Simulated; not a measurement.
# Mg2Cu4Ge2P8, PBE: a self-consistent calculation at fixed positions

Program: an electronic-structure code (development build), plane waves with its own PAW datasets. The cell is a known structure type with other elements put in, at an estimated volume. It was generated, and needn't be a real material.

## Input

Lengths are in Å, energies in eV and positions fractional. Keys for the starting density, mixing and convergence are left out.

```yaml
crystal:
  lattice:
    - [7.303737, 0.0, 0.0]
    - [0.0, 6.229883, 0.0]
    - [0.0, 0.0, 5.952574]
  atoms:
    - { symbol: Mg, position: [0.0, 0.6609, 0.4996] }
    - { symbol: Mg, position: [0.5, 0.3391, 0.9996] }
    - { symbol: Cu, position: [0.25186, 0.17587, 0.49469] }
    - { symbol: Cu, position: [0.24814, 0.82413, 0.99469] }
    - { symbol: Cu, position: [0.74814, 0.17587, 0.49469] }
    - { symbol: Cu, position: [0.75186, 0.82413, 0.99469] }
    - { symbol: Ge, position: [0.0, 0.32461, 0.0008] }
    - { symbol: Ge, position: [0.5, 0.67539, 0.5008] }
    - { symbol: P, position: [0.2345, 0.1606, 0.1266] }
    - { symbol: P, position: [0.2655, 0.8394, 0.6266] }
    - { symbol: P, position: [0.7655, 0.1606, 0.1266] }
    - { symbol: P, position: [0.7345, 0.8394, 0.6266] }
    - { symbol: P, position: [0.0, 0.3117, 0.6455] }
    - { symbol: P, position: [0.5, 0.6883, 0.1455] }
    - { symbol: P, position: [0.0, 0.6487, 0.1116] }
    - { symbol: P, position: [0.5, 0.3513, 0.6116] }
kpoints:
  mp_grid: { grid: [3, 3, 3], shift: [0.5, 0.0, 0.5] }
magnetization:
  spin_polarized: false
scf:
  occupations: { method: fermi_dirac }
  lower_state_search: "off"
hamiltonian:
  pseudopotentials: { kind: paw }
  xc: pbe
basis:
  ecutwfc: 420
```

## Result

- Free energy: -44979.4727 eV per cell, -2811.2170 eV per atom (its zero depends on the PAW datasets)
- Energy extrapolated to zero smearing: -44979.3213 eV per cell
- Valence electrons: 164
- k-points at the start of the run: 8
- Spin: not polarised

Electrons near each atom are the smooth valence density's integral over a sphere (radii in Å: Mg 1.40, Cu 1.40, Ge 1.40, P 1.39). The spheres may overlap, only waves up to 11 Å⁻¹ are summed, and the values aren't ionic charges.

| Atom | Electrons |
|---|---|
| Mg 1 | 9.51 |
| Mg 2 | 9.51 |
| Cu 3 | 19.08 |
| Cu 4 | 19.08 |
| Cu 5 | 19.08 |
| Cu 6 | 19.08 |
| Ge 7 | 13.98 |
| Ge 8 | 13.98 |
| P 9 | 4.94 |
| P 10 | 4.94 |
| P 11 | 4.94 |
| P 12 | 4.94 |
| P 13 | 4.96 |
| P 14 | 4.96 |
| P 15 | 4.93 |
| P 16 | 4.93 |

Long-wave Fourier components of the smooth valence density, as its integral over the cell times exp(-iG·r), in electrons:

| h k l | d, Å | Re | Im |
|---|---|---|---|
| 0 1 0 | 6.230 | 11.6 | 0.00 |
| 1 1 0 | 4.740 | 0.00 | -7.86 |
| 1 -1 0 | 4.740 | 0.00 | 7.86 |
| 1 0 1 | 4.614 | 9.21 | -0.09 |
| 1 0 -1 | 4.614 | 9.21 | 0.09 |
| 0 1 1 | 4.304 | -1.80 | 24.6 |
| 0 1 -1 | 4.304 | 1.80 | 24.6 |
| 1 1 1 | 3.708 | -1.87 | 0.10 |
| 1 1 -1 | 3.708 | -1.87 | -0.10 |
| 1 -1 1 | 3.708 | -1.87 | 0.10 |
| 1 -1 -1 | 3.708 | -1.87 | -0.10 |
| 2 0 0 | 3.652 | -25.8 | 0.00 |
| 2 1 0 | 3.151 | -51.4 | 0.00 |
| 2 -1 0 | 3.151 | -51.4 | 0.00 |

This state isn't known to be the ground state.
